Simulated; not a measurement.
# BaO, PBE: a self-consistent calculation at fixed positions

Program: an electronic-structure code (development build), plane waves with its own PAW datasets. The cell is a known structure type with other elements put in, at an estimated volume. It was generated, and needn't be a real material.

## Input

Lengths are in Å, energies in eV and positions fractional. Keys for the starting density, mixing and convergence are left out.

```yaml
crystal:
  lattice:
    - [0.0, 2.907084, 2.907084]
    - [2.907084, 0.0, 2.907084]
    - [2.907084, 2.907084, 0.0]
  atoms:
    - { symbol: Ba, position: [0.0, 0.0, 0.0] }
    - { symbol: O, position: [0.5, 0.5, 0.5] }
kpoints:
  mp_grid: { grid: [5, 5, 5], shift: [0.0, 0.0, 0.0] }
magnetization:
  spin_polarized: false
scf:
  occupations: { method: fermi_dirac, width: 0.0206 }
  lower_state_search: "off"
hamiltonian:
  pseudopotentials: { kind: paw }
  xc: pbe
basis:
  ecutwfc: 420
```

## Result

- Free energy: -6519.4115 eV per cell, -3259.7057 eV per atom (its zero depends on the PAW datasets)
- Energy extrapolated to zero smearing: -6519.4115 eV per cell
- Valence electrons: 16
- k-points at the start of the run: 10
- Spin: not polarised

Electrons near each atom are the smooth valence density's integral over a sphere (radii in Å: Ba 1.40, O 0.95). The spheres may overlap, only waves up to 11 Å⁻¹ are summed, and the values aren't ionic charges.

| Atom | Electrons |
|---|---|
| Ba 1 | 7.35 |
| O 2 | 5.52 |

Long-wave Fourier components of the smooth valence density, as its integral over the cell times exp(-iG·r), in electrons:

| h k l | d, Å | Re | Im |
|---|---|---|---|
| 0 0 1 | 3.357 | -0.78 | 0.00 |
| 0 1 0 | 3.357 | -0.78 | 0.00 |
| 1 0 0 | 3.357 | -0.78 | 0.00 |
| 1 1 1 | 3.357 | -0.78 | 0.00 |
| 0 1 1 | 2.907 | 7.80 | 0.00 |
| 1 0 1 | 2.907 | 7.80 | 0.00 |
| 1 1 0 | 2.907 | 7.80 | 0.00 |
| 0 1 -1 | 2.056 | 4.14 | 0.00 |
| 1 0 -1 | 2.056 | 4.14 | 0.00 |
| 1 1 2 | 2.056 | 4.14 | 0.00 |
| 1 -1 0 | 2.056 | 4.14 | 0.00 |
| 1 2 1 | 2.056 | 4.14 | 0.00 |
| 2 1 1 | 2.056 | 4.14 | 0.00 |
| 0 1 2 | 1.753 | -2.00 | 0.00 |

This state isn't known to be the ground state.
